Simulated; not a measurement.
# Se8Tb4Co4, PBE: a self-consistent calculation at fixed positions

Program: an electronic-structure code (development build), plane waves with its own PAW datasets. The cell is a known structure type with other elements put in, then strained and with its atoms displaced. It was generated, and needn't be a real material.

## Input

Lengths are in Å, energies in eV and positions fractional. Keys for the starting density, mixing and convergence are left out.

```yaml
crystal:
  lattice:
    - [6.750316, -0.121366, -0.093906]
    - [-0.135036, 7.352555, 0.070015]
    - [-1.039096, 0.08287, 7.162411]
  atoms:
    - { symbol: Se, position: [0.603834, 0.275653, 0.007539] }
    - { symbol: Se, position: [0.411824, 0.771177, 0.51457] }
    - { symbol: Se, position: [0.406331, 0.726644, 0.008469] }
    - { symbol: Se, position: [0.608805, 0.257251, 0.499129] }
    - { symbol: Tb, position: [0.29287, 0.040793, 0.199308] }
    - { symbol: Tb, position: [0.665868, 0.535486, 0.309124] }
    - { symbol: Tb, position: [0.677858, 0.969264, 0.807864] }
    - { symbol: Tb, position: [0.313842, 0.437787, 0.693475] }
    - { symbol: Se, position: [0.103396, 0.37824, 0.277233] }
    - { symbol: Se, position: [0.883534, 0.888199, 0.221926] }
    - { symbol: Se, position: [0.90576, 0.618356, 0.704285] }
    - { symbol: Se, position: [0.102258, 0.098078, 0.781924] }
    - { symbol: Co, position: [0.063355, 0.661207, 0.057603] }
    - { symbol: Co, position: [0.933173, 0.161813, 0.445366] }
    - { symbol: Co, position: [0.921758, 0.326667, 0.939127] }
    - { symbol: Co, position: [0.055865, 0.841103, 0.53669] }
kpoints:
  mp_grid: { grid: [3, 3, 3], shift: [0.5, 0.5, 0.0] }
magnetization:
  spin_polarized: false
scf:
  occupations: { method: fermi_dirac }
  lower_state_search: "off"
hamiltonian:
  pseudopotentials: { kind: paw }
  xc: pbe
basis:
  ecutwfc: 420
```

## Result

- Free energy: -104026.5222 eV per cell, -6501.6576 eV per atom (its zero depends on the PAW datasets)
- Energy extrapolated to zero smearing: -104024.7179 eV per cell
- Valence electrons: 272
- k-points at the start of the run: 14
- Spin: not polarised

Electrons near each atom are the smooth valence density's integral over a sphere (radii in Å: Se 1.40, Tb 1.40, Co 1.39). The spheres may overlap, only waves up to 11 Å⁻¹ are summed, and the values aren't ionic charges.

| Atom | Electrons |
|---|---|
| Se 1 | 15.19 |
| Se 2 | 15.10 |
| Se 3 | 15.10 |
| Se 4 | 15.23 |
| Tb 5 | 16.80 |
| Tb 6 | 16.93 |
| Tb 7 | 16.82 |
| Tb 8 | 16.80 |
| Se 9 | 15.09 |
| Se 10 | 15.08 |
| Se 11 | 15.04 |
| Se 12 | 15.07 |
| Co 13 | 16.38 |
| Co 14 | 16.56 |
| Co 15 | 16.49 |
| Co 16 | 16.59 |

Long-wave Fourier components of the smooth valence density, as its integral over the cell times exp(-iG·r), in electrons:

| h k l | d, Å | Re | Im |
|---|---|---|---|
| 0 1 0 | 7.348 | 0.57 | -3.83 |
| 0 0 1 | 7.146 | -2.70 | -2.26 |
| 1 0 0 | 6.664 | 29.9 | 2.95 |
| 1 0 -1 | 5.306 | -0.77 | 0.40 |
| 0 1 1 | 5.170 | -4.14 | 0.25 |
| 0 1 -1 | 5.078 | -7.19 | -2.10 |
| 1 -1 0 | 5.020 | -9.41 | -0.78 |
| 1 1 0 | 4.857 | 23.0 | -1.97 |
| 1 0 1 | 4.532 | -1.85 | -1.90 |
| 1 -1 -1 | 4.386 | -5.82 | 7.10 |
| 1 1 -1 | 4.223 | 0.26 | 3.77 |
| 1 -1 1 | 3.877 | -42.5 | -1.24 |
| 1 1 1 | 3.838 | -38.8 | -3.24 |
| 0 2 0 | 3.674 | -20.2 | 6.52 |

This state isn't known to be the ground state.
